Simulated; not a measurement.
# SeEu, r2SCAN: a self-consistent calculation at fixed positions

Program: an electronic-structure code (development build), plane waves with its own PAW datasets. The cell is a known structure type with other elements put in, at an estimated volume. It was generated, and needn't be a real material.

## Input

Lengths are in Å, energies in eV and positions fractional. Keys for the starting density, mixing and convergence are left out.

```yaml
crystal:
  lattice:
    - [0.0, 3.041943, 3.041943]
    - [3.041943, 0.0, 3.041943]
    - [3.041943, 3.041943, 0.0]
  atoms:
    - { symbol: Se, position: [0.5, 0.5, 0.5] }
    - { symbol: Eu, position: [0.0, 0.0, 0.0] }
kpoints:
  mp_grid: { grid: [5, 5, 5], shift: [0.0, 0.0, 0.0] }
magnetization:
  spin_polarized: false
scf:
  occupations: { method: fermi_dirac }
  lower_state_search: standard
hamiltonian:
  pseudopotentials: { kind: paw }
  xc: r2scan
basis:
  ecutwfc: 500
```

## Result

- Free energy: -14255.3931 eV per cell, -7127.6965 eV per atom (its zero depends on the PAW datasets)
- Energy extrapolated to zero smearing: -14255.3192 eV per cell
- Valence electrons: 33
- k-points at the start of the run: 63 (the crystal's symmetry wasn't imposed)
- Spin: not polarised

Electrons near each atom are the smooth valence density's integral over a sphere (radii in Å: Se 1.40, Eu 1.40). The spheres may overlap, only waves up to 11 Å⁻¹ are summed, and the values aren't ionic charges.

| Atom | Electrons |
|---|---|
| Se 1 | 15.15 |
| Eu 2 | 14.72 |

Long-wave Fourier components of the smooth valence density, as its integral over the cell times exp(-iG·r), in electrons:

| h k l | d, Å | Re | Im |
|---|---|---|---|
| 0 0 1 | 3.513 | -1.09 | 0.00 |
| 0 1 0 | 3.513 | -1.09 | 0.00 |
| 1 0 0 | 3.513 | -1.09 | 0.00 |
| 1 1 1 | 3.513 | -1.09 | 0.00 |
| 0 1 1 | 3.042 | 20.8 | 0.00 |
| 1 0 1 | 3.042 | 20.8 | 0.00 |
| 1 1 0 | 3.042 | 20.8 | 0.00 |
| 0 1 -1 | 2.151 | 15.0 | 0.00 |
| 1 0 -1 | 2.151 | 15.0 | 0.00 |
| 1 -1 0 | 2.151 | 15.0 | 0.00 |
| 1 1 2 | 2.151 | 15.0 | 0.00 |
| 1 2 1 | 2.151 | 15.0 | 0.00 |
| 2 1 1 | 2.151 | 15.0 | 0.00 |
| 1 -1 1 | 1.834 | -1.87 | 0.00 |

This state isn't known to be the ground state.
